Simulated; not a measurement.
# Mn2Sb2S4Br2, PBE: a self-consistent calculation at fixed positions

Program: an electronic-structure code (development build), plane waves with its own PAW datasets. The cell is strained, with displaced atoms. It was generated, and needn't be a real material.

## Input

Lengths are in Å, energies in eV and positions fractional. Keys for the starting density, mixing and convergence are left out.

```yaml
crystal:
  lattice:
    - [-0.029683, 3.766669, 0.029374]
    - [6.396732, -1.932161, -0.095081]
    - [0.290161, -0.07439, -9.412599]
  atoms:
    - { symbol: Mn, position: [0.994693, 0.99739, 0.498845] }
    - { symbol: Sb, position: [0.275609, 0.584255, 0.794251] }
    - { symbol: Sb, position: [0.695903, 0.411155, 0.184014] }
    - { symbol: S, position: [0.940255, 0.83183, 0.760975] }
    - { symbol: S, position: [0.090688, 0.163147, 0.240682] }
    - { symbol: Br, position: [0.348455, 0.712874, 0.428192] }
    - { symbol: Br, position: [0.63413, 0.25598, 0.563409] }
    - { symbol: S, position: [0.343025, 0.719326, 0.043082] }
    - { symbol: S, position: [0.627364, 0.272944, 0.957425] }
    - { symbol: Mn, position: [0.005127, 0.008928, 0.995538] }
kpoints:
  mp_grid: { grid: [5, 3, 2], shift: [0.0, 0.0, 0.0] }
magnetization:
  spin_polarized: false
scf:
  occupations: { method: fermi_dirac }
  lower_state_search: "off"
hamiltonian:
  pseudopotentials: { kind: paw }
  xc: pbe
basis:
  ecutwfc: 420
```

## Result

- Free energy: -29941.4916 eV per cell, -2994.1492 eV per atom (its zero depends on the PAW datasets)
- Energy extrapolated to zero smearing: -29941.2604 eV per cell
- Valence electrons: 98
- k-points at the start of the run: 16
- Spin: not polarised

Electrons near each atom are the smooth valence density's integral over a sphere (radii in Å: Mn 1.40, Sb 1.40, S 1.32, Br 1.40). The spheres may overlap, only waves up to 11 Å⁻¹ are summed, and the values aren't ionic charges.

| Atom | Electrons |
|---|---|
| Mn 1 | 14.07 |
| Sb 2 | 13.04 |
| Sb 3 | 13.12 |
| S 4 | 5.40 |
| S 5 | 5.37 |
| Br 6 | 6.02 |
| Br 7 | 6.05 |
| S 8 | 5.26 |
| S 9 | 5.39 |
| Mn 10 | 14.16 |

Long-wave Fourier components of the smooth valence density, as its integral over the cell times exp(-iG·r), in electrons:

| h k l | d, Å | Re | Im |
|---|---|---|---|
| 0 0 1 | 9.407 | 9.12 | 0.59 |
| 0 1 0 | 6.376 | 6.94 | -0.96 |
| 0 1 1 | 5.387 | -19.9 | -1.60 |
| 0 1 -1 | 5.175 | 5.91 | -1.62 |
| 0 0 2 | 4.704 | 13.0 | -1.12 |
| 0 1 2 | 3.866 | 21.8 | 0.40 |
| 0 1 -2 | 3.709 | 41.0 | -3.67 |
| 1 -1 0 | 3.627 | 13.1 | -0.71 |
| 1 0 0 | 3.597 | 15.0 | -1.68 |
| 1 -1 -1 | 3.415 | 9.62 | -0.29 |
| 1 0 -1 | 3.363 | -12.3 | -1.70 |
| 1 0 1 | 3.357 | 9.99 | 1.91 |
| 1 -1 1 | 3.354 | -11.7 | -3.15 |
| 0 2 0 | 3.188 | 15.7 | -2.19 |

This state isn't known to be the ground state.
